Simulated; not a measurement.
# Sn3NiSrS4Si2, r2SCAN +U: a self-consistent calculation at fixed positions

Program: an electronic-structure code (development build), plane waves with its own PAW datasets. The cell is a stack of two films. It was generated, and needn't be a real material.

## Input

Lengths are in Å, energies in eV and positions fractional. Keys for the starting density, mixing and convergence are left out.

```yaml
crystal:
  lattice:
    - [5.285766, 0.012942, 0.03395]
    - [2.44348, -5.366448, 0.002433]
    - [0.061348, 0.023705, 9.585547]
  atoms:
    - { symbol: Sn, position: [0.54417, 0.089268, 0.414089], spin: 0.0 }
    - { symbol: Sn, position: [0.192125, 0.952682, 0.158068], spin: 0.0 }
    - { symbol: Sn, position: [0.783059, 0.585315, 0.246624], spin: 0.0 }
    - { symbol: Ni, position: [0.043516, 0.212307, 0.3258], spin: 2.0 }
    - { symbol: Sr, position: [0.452147, 0.387422, 0.036348], spin: 0.0 }
    - { symbol: S, position: [0.074497, 0.192522, 0.930924], spin: 0.0 }
    - { symbol: S, position: [0.219473, 0.116962, 0.563226], spin: 0.0 }
    - { symbol: S, position: [0.813218, 0.890597, 0.673014], spin: 0.0 }
    - { symbol: S, position: [0.394471, 0.576663, 0.780286], spin: 0.0 }
    - { symbol: Si, position: [0.091579, 0.938294, 0.733763], spin: 0.0 }
    - { symbol: Si, position: [0.526019, 0.225146, 0.622777], spin: 0.0 }
kpoints:
  mp_grid: { grid: [4, 4, 2], shift: [0.5, 0.0, 0.5] }
magnetization:
  spin_polarized: true
scf:
  occupations: { method: cold, width: 0.0179 }
hamiltonian:
  pseudopotentials: { kind: paw }
  xc: r2scan
  hubbard:
    projectors: all-electron-ortho-atomic
    sites: [{ species: Ni, l: d, u: 2.73, j: 0.8 }]
basis:
  ecutwfc: 500
```

## Result

- Free energy: -32412.1639 eV per cell, -2946.5604 eV per atom (its zero depends on the PAW datasets)
- Energy extrapolated to zero smearing: -32412.1640 eV per cell
- Valence electrons: 102
- k-points at the start of the run: 16
- Spin: collinear
- Total spin moment of the cell: about 0.1 μB

Electrons near each atom are the smooth valence density's integral over a sphere (radii in Å: Sn 1.40, Ni 1.38, Sr 1.40, S 1.32, Si 1.40). The spheres may overlap, only waves up to 11 Å⁻¹ are summed, and the values aren't ionic charges. The spin moments are the program's own, from other spheres that don't overlap.

| Atom | Electrons | Spin moment, μB |
|---|---|---|
| Sn 1 | 12.78 | 0.00 |
| Sn 2 | 12.49 | 0.00 |
| Sn 3 | 12.35 | 0.00 |
| Ni 4 | 18.22 | -0.01 |
| Sr 5 | 8.07 | 0.00 |
| S 6 | 5.36 | 0.01 |
| S 7 | 5.92 | 0.00 |
| S 8 | 6.08 | 0.00 |
| S 9 | 5.51 | 0.01 |
| Si 10 | 4.65 | 0.00 |
| Si 11 | 4.40 | 0.01 |

Eigenvalues of the Hubbard occupation matrices (spin up; spin down):

- Ni 4 3d: 0.86 0.90 0.91 0.93 0.94; 0.87 0.90 0.91 0.93 0.94

Long-wave Fourier components of the smooth valence density, as its integral over the cell times exp(-iG·r), in electrons:

| h k l | d, Å | Re | Im |
|---|---|---|---|
| 0 0 1 | 9.585 | -7.48 | -27.7 |
| 0 1 0 | 5.372 | 16.2 | -21.5 |
| 1 0 0 | 4.816 | 7.10 | -8.63 |
| 0 0 2 | 4.792 | -16.3 | 4.72 |
| 0 1 -1 | 4.696 | -3.07 | 12.2 |
| 0 1 1 | 4.677 | -23.9 | 6.41 |
| 1 1 0 | 4.667 | -2.31 | -19.8 |
| 1 0 1 | 4.327 | 2.09 | -19.7 |
| 1 0 -1 | 4.280 | -1.25 | 3.84 |
| 1 1 1 | 4.211 | -9.89 | 6.27 |
| 1 1 -1 | 4.181 | 40.3 | -11.2 |
| 0 1 -2 | 3.585 | -13.1 | -9.17 |
| 0 1 2 | 3.568 | 22.4 | -10.9 |
| 1 0 2 | 3.421 | -22.3 | -1.64 |

This state isn't known to be the ground state.
